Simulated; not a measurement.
# NiCl2, r2SCAN: a self-consistent calculation at fixed positions

Program: an electronic-structure code (development build), plane waves with its own PAW datasets. The cell is a known structure type with other elements put in, at an estimated volume. It was generated, and needn't be a real material.

## Input

Lengths are in Å, energies in eV and positions fractional. Keys for the starting density, mixing and convergence are left out.

```yaml
crystal:
  lattice:
    - [3.556707, 0.0, 0.0]
    - [-1.778353, 3.080203, 0.0]
    - [0.0, 0.0, 5.865053]
  atoms:
    - { symbol: Ni, position: [0.0, 0.0, 0.0] }
    - { symbol: Cl, position: [0.6667, 0.3333, 0.2381] }
    - { symbol: Cl, position: [0.3333, 0.6667, 0.7619] }
kpoints:
  mp_grid: { grid: [6, 6, 3], shift: [0.0, 0.0, 0.0] }
magnetization:
  spin_polarized: false
scf:
  occupations: { method: fermi_dirac, width: 0.0238 }
  lower_state_search: "off"
hamiltonian:
  pseudopotentials: { kind: paw }
  xc: r2scan
basis:
  ecutwfc: 500
```

## Result

- Free energy: -8013.8633 eV per cell, -2671.2878 eV per atom (its zero depends on the PAW datasets)
- Energy extrapolated to zero smearing: -8013.8534 eV per cell
- Valence electrons: 32
- k-points at the start of the run: 34
- Spin: not polarised

Electrons near each atom are the smooth valence density's integral over a sphere (radii in Å: Ni 1.38, Cl 1.28). The spheres may overlap, only waves up to 11 Å⁻¹ are summed, and the values aren't ionic charges.

| Atom | Electrons |
|---|---|
| Ni 1 | 17.14 |
| Cl 2 | 6.18 |
| Cl 3 | 6.18 |

Long-wave Fourier components of the smooth valence density, as the integral over the cell of the density times exp(-iG·r), in electrons:

| h k l | d, Å | Re | Im |
|---|---|---|---|
| 0 0 1 | 5.865 | 17.3 | 0.00 |
| 0 1 0 | 3.080 | 10.1 | 0.00 |
| 1 0 0 | 3.080 | 10.1 | 0.00 |
| 1 -1 0 | 3.080 | 10.1 | 0.00 |
| 0 0 2 | 2.933 | 6.78 | 0.00 |
| 0 1 1 | 2.727 | 7.49 | 0.00 |
| 0 1 -1 | 2.727 | 17.8 | 0.00 |
| 1 0 1 | 2.727 | 17.8 | 0.00 |
| 1 0 -1 | 2.727 | 7.49 | 0.00 |
| 1 -1 1 | 2.727 | 7.49 | 0.00 |
| 1 -1 -1 | 2.727 | 17.8 | 0.00 |
| 0 1 2 | 2.124 | 12.2 | 0.00 |
| 0 1 -2 | 2.124 | 13.2 | 0.00 |
| 1 0 2 | 2.124 | 13.2 | 0.00 |

This state isn't known to be the ground state. Spin polarisation was switched off, and a magnetic state may lie much lower.
